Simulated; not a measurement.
# Ni2Sc2O4, r2SCAN: a self-consistent calculation at fixed positions

Program: an electronic-structure code (development build), plane waves with its own PAW datasets. The cell is a known structure type with other elements put in, then strained and with its atoms displaced. It was generated, and needn't be a real material.

## Input

Lengths are in Å, energies in eV and positions fractional. Keys for the starting density, mixing and convergence are left out.

```yaml
crystal:
  lattice:
    - [1.526829, 2.775403, 0.031732]
    - [-1.590349, 2.812077, -0.043682]
    - [0.267456, -0.024467, 11.371103]
  atoms:
    - { symbol: Ni, position: [0.341334, 0.346585, 0.24945] }
    - { symbol: Ni, position: [0.673983, 0.638944, 0.75146] }
    - { symbol: Sc, position: [0.025498, 0.970527, 0.993484] }
    - { symbol: Sc, position: [0.984812, 0.052372, 0.498175] }
    - { symbol: O, position: [0.350838, 0.31438, 0.091035] }
    - { symbol: O, position: [0.647522, 0.678366, 0.580714] }
    - { symbol: O, position: [0.318697, 0.329827, 0.40299] }
    - { symbol: O, position: [0.664564, 0.658535, 0.908256] }
kpoints:
  mp_grid: { grid: [7, 7, 2], shift: [0.5, 0.5, 0.0] }
magnetization:
  spin_polarized: false
scf:
  occupations: { method: gaussian, width: 0.0173 }
  lower_state_search: "off"
hamiltonian:
  pseudopotentials: { kind: paw }
  xc: r2scan
basis:
  ecutwfc: 500
```

## Result

- Free energy: -18254.6175 eV per cell, -2281.8272 eV per atom (its zero depends on the PAW datasets)
- Energy extrapolated to zero smearing: -18254.6171 eV per cell
- Valence electrons: 82
- k-points at the start of the run: 50
- Spin: not polarised

Electrons near each atom are the smooth valence density's integral over a sphere (radii in Å: Ni 1.38, Sc 1.40, O 0.95). The spheres may overlap, only waves up to 11 Å⁻¹ are summed, and the values aren't ionic charges.

| Atom | Electrons |
|---|---|
| Ni 1 | 18.12 |
| Ni 2 | 17.79 |
| Sc 3 | 10.13 |
| Sc 4 | 10.23 |
| O 5 | 5.81 |
| O 6 | 5.83 |
| O 7 | 5.85 |
| O 8 | 5.87 |

Long-wave Fourier components of the smooth valence density, as its integral over the cell times exp(-iG·r), in electrons:

| h k l | d, Å | Re | Im |
|---|---|---|---|
| 0 0 1 | 11.361 | 0.12 | -0.20 |
| 0 0 2 | 5.681 | -5.35 | 1.64 |
| 0 0 3 | 3.787 | -1.12 | 0.73 |
| 0 0 4 | 2.840 | 27.5 | -0.20 |
| 1 1 0 | 2.793 | -7.02 | -1.74 |
| 0 1 0 | 2.747 | -12.4 | -1.74 |
| 1 1 -1 | 2.715 | -31.1 | 1.05 |
| 1 1 1 | 2.710 | 32.0 | 2.55 |
| 0 1 -1 | 2.697 | 28.4 | 3.23 |
| 1 0 0 | 2.694 | -10.5 | 0.04 |
| 1 0 1 | 2.645 | -29.7 | 0.17 |
| 0 1 1 | 2.644 | -28.0 | 1.50 |
| 1 0 -1 | 2.598 | 28.6 | -2.12 |
| 0 1 -2 | 2.516 | 22.5 | 0.87 |

This state isn't known to be the ground state.
